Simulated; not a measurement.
# EuY7F8S8, r2SCAN: a self-consistent calculation at fixed positions

Program: an electronic-structure code (development build), plane waves with its own PAW datasets. The cell is a crystal's, with a point defect. It was generated, and needn't be a real material.

## Input

Lengths are in Å, energies in eV and positions fractional. Keys for the starting density, mixing and convergence are left out.

```yaml
crystal:
  lattice:
    - [6.132373, 3.525051, 0.005555]
    - [-2.063727, 3.559004, -0.024247]
    - [4.159363, -0.096781, 16.907633]
  atoms:
    - { symbol: Eu, position: [0.027504, 0.637552, 0.242708], spin: 7.0 }
    - { symbol: "Y", position: [0.564009, 0.15131, 0.244211] }
    - { symbol: "Y", position: [0.466893, 0.940281, 0.764849] }
    - { symbol: "Y", position: [0.937363, 0.400763, 0.762856] }
    - { symbol: F, position: [0.309685, 0.400601, 0.747691] }
    - { symbol: F, position: [0.828193, 0.865185, 0.7451] }
    - { symbol: F, position: [0.182511, 0.072234, 0.266479] }
    - { symbol: F, position: [0.722017, 0.597617, 0.253007] }
    - { symbol: S, position: [0.131253, 0.495518, 0.080272] }
    - { symbol: S, position: [0.623497, 0.98165, 0.085898] }
    - { symbol: S, position: [0.036666, 0.267867, 0.578751] }
    - { symbol: S, position: [0.542646, 0.758343, 0.574953] }
    - { symbol: S, position: [0.494297, 0.230071, 0.421806] }
    - { symbol: S, position: [0.935337, 0.732708, 0.407908] }
    - { symbol: S, position: [0.371537, 0.001738, 0.919898] }
    - { symbol: S, position: [0.904346, 0.44114, 0.916408] }
    - { symbol: F, position: [0.337094, 0.669422, 0.259851] }
    - { symbol: F, position: [0.889169, 0.166766, 0.249146] }
    - { symbol: F, position: [0.108519, 0.877097, 0.76177] }
    - { symbol: F, position: [0.624445, 0.383171, 0.753204] }
    - { symbol: "Y", position: [0.055527, 0.971428, 0.996807] }
    - { symbol: "Y", position: [0.526487, 0.476912, 0.005528] }
    - { symbol: "Y", position: [0.264715, 0.698774, 0.507147] }
    - { symbol: "Y", position: [0.766641, 0.218144, 0.49212] }
kpoints:
  mp_grid: { grid: [3, 5, 1], shift: [0.5, 0.5, 0.5] }
magnetization:
  spin_polarized: true
scf:
  occupations: { method: fermi_dirac }
hamiltonian:
  pseudopotentials: { kind: paw }
  xc: r2scan
total_charge: -1
basis:
  ecutwfc: 500
```

## Result

- Free energy: -49562.9653 eV per cell, -2065.1236 eV per atom (its zero depends on the PAW datasets)
- Energy extrapolated to zero smearing: -49562.8766 eV per cell
- Valence electrons: 199
- k-points at the start of the run: 8
- Spin: collinear
- Total spin moment of the cell: about 6.5 μB

Electrons near each atom are the smooth valence density's integral over a sphere (radii in Å: Eu 1.40, Y 1.40, F 0.96, S 1.32). The spheres may overlap, only waves up to 11 Å⁻¹ are summed, and the values aren't ionic charges. The spin moments are the program's own, from other spheres that don't overlap.

| Atom | Electrons | Spin moment, μB |
|---|---|---|
| Eu 1 | 15.01 | 6.16 |
| Y 2 | 8.66 | 0.00 |
| Y 3 | 8.72 | 0.00 |
| Y 4 | 8.80 | 0.00 |
| F 5 | 6.75 | 0.00 |
| F 6 | 6.80 | 0.00 |
| F 7 | 6.80 | -0.01 |
| F 8 | 6.83 | 0.00 |
| S 9 | 5.52 | -0.01 |
| S 10 | 5.49 | 0.00 |
| S 11 | 5.45 | 0.00 |
| S 12 | 5.47 | 0.00 |
| S 13 | 5.49 | 0.00 |
| S 14 | 5.48 | -0.01 |
| S 15 | 5.60 | 0.00 |
| S 16 | 5.48 | 0.00 |
| F 17 | 6.75 | -0.01 |
| F 18 | 6.82 | -0.01 |
| F 19 | 6.76 | 0.00 |
| F 20 | 6.80 | 0.00 |
| Y 21 | 9.00 | 0.00 |
| Y 22 | 8.87 | 0.00 |
| Y 23 | 8.85 | 0.00 |
| Y 24 | 8.98 | 0.00 |

Long-wave Fourier components of the smooth valence density, as its integral over the cell times exp(-iG·r), in electrons:

| h k l | d, Å | Re | Im |
|---|---|---|---|
| 0 0 1 | 16.892 | 1.86 | -6.89 |
| 0 0 2 | 8.446 | -36.9 | 4.65 |
| 1 0 1 | 6.925 | 1.63 | -11.6 |
| 1 0 0 | 6.921 | 10.2 | 1.13 |
| 1 0 2 | 5.994 | -11.3 | -1.64 |
| 1 0 -1 | 5.986 | 0.51 | 4.19 |
| 0 0 3 | 5.631 | -4.84 | 5.39 |
| 1 0 3 | 4.890 | 5.83 | 6.75 |
| 1 0 -2 | 4.882 | -10.6 | -4.05 |
| 0 0 4 | 4.223 | 94.0 | -8.19 |
| 0 1 -1 | 4.089 | -4.50 | -3.27 |
| 0 1 0 | 4.078 | -4.30 | 3.07 |
| 1 0 4 | 3.990 | 0.56 | 1.18 |
| 1 0 -3 | 3.984 | -5.52 | -13.1 |

This state isn't known to be the ground state.
